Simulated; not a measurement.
# Pt4Zr4Rb4, revPBE: a self-consistent calculation at fixed positions

Program: an electronic-structure code (development build), plane waves with its own PAW datasets. The cell is a known structure type with other elements put in, at an estimated volume. It was generated, and needn't be a real material.

## Input

Lengths are in Å, energies in eV and positions fractional. Keys for the starting density, mixing and convergence are left out.

```yaml
crystal:
  lattice:
    - [7.602268, 0.0, 0.0]
    - [0.0, 4.538913, 0.0]
    - [0.0, 0.0, 8.751726]
  atoms:
    - { symbol: Pt, position: [0.14473, 0.25, 0.06331] }
    - { symbol: Pt, position: [0.35527, 0.75, 0.56331] }
    - { symbol: Pt, position: [0.64473, 0.25, 0.43669] }
    - { symbol: Pt, position: [0.85527, 0.75, 0.93669] }
    - { symbol: Zr, position: [0.02709, 0.25, 0.68275] }
    - { symbol: Zr, position: [0.47291, 0.75, 0.18275] }
    - { symbol: Zr, position: [0.52709, 0.25, 0.81725] }
    - { symbol: Zr, position: [0.97291, 0.75, 0.31725] }
    - { symbol: Rb, position: [0.25502, 0.25, 0.3786] }
    - { symbol: Rb, position: [0.24498, 0.75, 0.8786] }
    - { symbol: Rb, position: [0.75502, 0.25, 0.1214] }
    - { symbol: Rb, position: [0.74498, 0.75, 0.6214] }
kpoints:
  mp_grid: { grid: [3, 4, 2], shift: [0.0, 0.0, 0.0] }
magnetization:
  spin_polarized: false
scf:
  occupations: { method: cold, width: 0.2607 }
  lower_state_search: "off"
hamiltonian:
  pseudopotentials: { kind: paw }
  xc: revpbe
basis:
  ecutwfc: 420
```

## Result

- Free energy: -79959.2543 eV per cell, -6663.2712 eV per atom (its zero depends on the PAW datasets)
- Energy extrapolated to zero smearing: -79959.2436 eV per cell
- Valence electrons: 156
- k-points at the start of the run: 12
- Spin: not polarised

Electrons near each atom are the smooth valence density's integral over a sphere (radii in Å: Pt 1.40, Zr 1.40, Rb 1.40). The spheres may overlap, only waves up to 11 Å⁻¹ are summed, and the values aren't ionic charges.

| Atom | Electrons |
|---|---|
| Pt 1 | 16.81 |
| Pt 2 | 16.81 |
| Pt 3 | 16.81 |
| Pt 4 | 16.81 |
| Zr 5 | 9.73 |
| Zr 6 | 9.73 |
| Zr 7 | 9.73 |
| Zr 8 | 9.73 |
| Rb 9 | 7.72 |
| Rb 10 | 7.72 |
| Rb 11 | 7.72 |
| Rb 12 | 7.72 |

Long-wave Fourier components of the smooth valence density, as its integral over the cell times exp(-iG·r), in electrons:

| h k l | d, Å | Re | Im |
|---|---|---|---|
| 1 0 1 | 5.739 | 20.6 | 0.00 |
| 1 0 -1 | 5.739 | 20.6 | 0.00 |
| 0 0 2 | 4.376 | 19.0 | 0.00 |
| 0 1 1 | 4.029 | -8.39 | 0.00 |
| 0 1 -1 | 4.029 | 8.39 | 0.00 |
| 2 0 0 | 3.801 | -6.49 | 0.00 |
| 1 0 2 | 3.792 | -12.1 | 0.00 |
| 1 0 -2 | 3.792 | 12.1 | 0.00 |
| 1 1 1 | 3.560 | -20.1 | 0.00 |
| 1 1 -1 | 3.560 | -20.1 | 0.00 |
| 1 -1 1 | 3.560 | 20.1 | 0.00 |
| 1 -1 -1 | 3.560 | 20.1 | 0.00 |
| 2 0 1 | 3.486 | -9.45 | 0.00 |
| 2 0 -1 | 3.486 | 9.45 | 0.00 |

This state isn't known to be the ground state.
